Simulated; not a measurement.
# F5NaMnCs2, LDA +U: a self-consistent calculation at fixed positions

Program: an electronic-structure code (development build), plane waves with its own PAW datasets. The cell is a crystal's, with a point defect. It was generated, and needn't be a real material.

## Input

Lengths are in Å, energies in eV and positions fractional. Keys for the starting density, mixing and convergence are left out.

```yaml
crystal:
  lattice:
    - [0.034856, 4.270404, 4.137626]
    - [4.333078, 0.003092, 4.16939]
    - [4.385488, 4.354578, -0.049318]
  atoms:
    - { symbol: F, position: [0.240638, 0.813758, 0.196225] }
    - { symbol: F, position: [0.227271, 0.792963, 0.777012] }
    - { symbol: F, position: [0.833389, 0.168419, 0.780239] }
    - { symbol: F, position: [0.248776, 0.209484, 0.758653] }
    - { symbol: F, position: [0.749025, 0.771203, 0.203668] }
    - { symbol: Na, position: [0.495427, 0.50299, 0.490322] }
    - { symbol: Mn, position: [0.987048, 0.984397, 0.035423] }
    - { symbol: Cs, position: [0.232134, 0.266606, 0.236588] }
    - { symbol: Cs, position: [0.713612, 0.735034, 0.766857] }
kpoints:
  mp_grid: { grid: [4, 4, 4], shift: [0.0, 0.5, 0.5] }
magnetization:
  spin_polarized: true
  magnetic_field: -201.13
scf:
  occupations: { method: fermi_dirac }
hamiltonian:
  pseudopotentials: { kind: paw }
  xc: lda
  hubbard:
    projectors: all-electron-ortho-atomic
    sites: [{ species: Mn, l: d, u_eff: 1.05 }]
basis:
  ecutwfc: 420
```

## Result

- Free energy: -20293.5558 eV per cell, -2254.8395 eV per atom (its zero depends on the PAW datasets)
- Energy extrapolated to zero smearing: -20293.5413 eV per cell
- Valence electrons: 77
- k-points at the start of the run: 32
- Spin: collinear
- Total spin moment of the cell: about -4.9 μB

Electrons near each atom are the smooth valence density's integral over a sphere (radii in Å: F 0.96, Na 1.40, Mn 1.40, Cs 1.40). The spheres may overlap, only waves up to 11 Å⁻¹ are summed, and the values aren't ionic charges. The spin moments are the program's own, from other spheres that don't overlap.

| Atom | Electrons | Spin moment, μB |
|---|---|---|
| F 1 | 6.75 | -0.05 |
| F 2 | 6.71 | -0.06 |
| F 3 | 6.74 | -0.05 |
| F 4 | 6.69 | -0.05 |
| F 5 | 6.72 | -0.07 |
| Na 6 | 8.35 | -0.01 |
| Mn 7 | 15.40 | -3.49 |
| Cs 8 | 6.69 | -0.01 |
| Cs 9 | 6.71 | -0.01 |

Eigenvalues of the Hubbard occupation matrices (spin up; spin down):

- Mn 7 3d: 0.05 0.07 0.08 0.12 0.17; 0.83 0.96 0.99 0.99 0.99

Long-wave Fourier components of the smooth valence density, as its integral over the cell times exp(-iG·r), in electrons:

| h k l | d, Å | Re | Im |
|---|---|---|---|
| 0 0 1 | 5.008 | 12.5 | 3.83 |
| 1 1 1 | 4.930 | 9.08 | 5.22 |
| 0 1 0 | 4.929 | 13.7 | 8.18 |
| 1 0 0 | 4.879 | 8.76 | -6.69 |
| 0 1 1 | 4.341 | 28.4 | 5.46 |
| 1 0 1 | 4.310 | 17.5 | 0.46 |
| 1 1 0 | 4.178 | 15.6 | -3.19 |
| 1 1 2 | 3.090 | 18.2 | 5.14 |
| 0 1 -1 | 3.029 | 9.25 | 2.96 |
| 1 -1 0 | 3.028 | 21.0 | 0.77 |
| 1 0 -1 | 3.016 | 16.8 | 0.19 |
| 1 2 1 | 3.004 | 18.0 | 1.57 |
| 2 1 1 | 2.971 | 7.40 | 3.29 |
| 0 1 2 | 2.629 | 1.50 | -7.51 |

This state isn't known to be the ground state.
